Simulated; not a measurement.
# HfSn3Pd, r2SCAN: a self-consistent calculation at fixed positions

Program: an electronic-structure code (development build), plane waves with its own PAW datasets. The cell is a known structure type with other elements put in, then strained and with its atoms displaced. It was generated, and needn't be a real material.

## Input

Lengths are in Å, energies in eV and positions fractional. Keys for the starting density, mixing and convergence are left out.

```yaml
crystal:
  lattice:
    - [0.002704, 4.765375, -0.01624]
    - [4.791633, 0.002704, -0.001177]
    - [2.398665, 2.404685, -6.086671]
  atoms:
    - { symbol: Hf, position: [0.628905, 0.621404, 0.751673] }
    - { symbol: Sn, position: [0.753234, 0.259162, 0.493839] }
    - { symbol: Sn, position: [0.259401, 0.745329, 0.501582] }
    - { symbol: Pd, position: [0.008136, 0.006653, 0.994471] }
    - { symbol: Sn, position: [0.383322, 0.38949, 0.219078] }
kpoints:
  mp_grid: { grid: [4, 4, 3], shift: [0.5, 0.0, 0.5] }
magnetization:
  spin_polarized: false
scf:
  occupations: { method: fermi_dirac }
  lower_state_search: "off"
hamiltonian:
  pseudopotentials: { kind: paw }
  xc: r2scan
basis:
  ecutwfc: 500
```

## Result

- Free energy: -40831.7361 eV per cell, -8166.3472 eV per atom (its zero depends on the PAW datasets)
- Energy extrapolated to zero smearing: -40831.6769 eV per cell
- Valence electrons: 86
- k-points at the start of the run: 24
- Spin: not polarised

Electrons near each atom are the smooth valence density's integral over a sphere (radii in Å: Hf 1.40, Sn 1.40, Pd 1.40). The spheres may overlap, only waves up to 11 Å⁻¹ are summed, and the values aren't ionic charges.

| Atom | Electrons |
|---|---|
| Hf 1 | 23.87 |
| Sn 2 | 12.32 |
| Sn 3 | 12.33 |
| Pd 4 | 16.93 |
| Sn 5 | 12.31 |

Long-wave Fourier components of the smooth valence density, as its integral over the cell times exp(-iG·r), in electrons:

| h k l | d, Å | Re | Im |
|---|---|---|---|
| 0 0 1 | 6.078 | -5.26 | 11.6 |
| 0 1 1 | 4.458 | -7.89 | -8.57 |
| 0 1 0 | 4.457 | -9.67 | 7.23 |
| 1 0 1 | 4.447 | -8.31 | -8.32 |
| 1 0 0 | 4.426 | -8.16 | 7.45 |
| 1 1 1 | 3.381 | 22.4 | 0.20 |
| 1 -1 0 | 3.377 | 22.4 | -0.19 |
| 1 0 2 | 3.097 | 26.4 | -5.10 |
| 0 1 2 | 3.095 | 28.5 | -4.58 |
| 0 1 -1 | 3.093 | 29.2 | 4.47 |
| 1 0 -1 | 3.076 | 28.7 | 3.95 |
| 0 0 2 | 3.039 | 3.37 | -1.67 |
| 1 1 2 | 2.961 | 30.0 | 8.66 |
| 1 -1 1 | 2.958 | 30.4 | 9.41 |

This state isn't known to be the ground state.
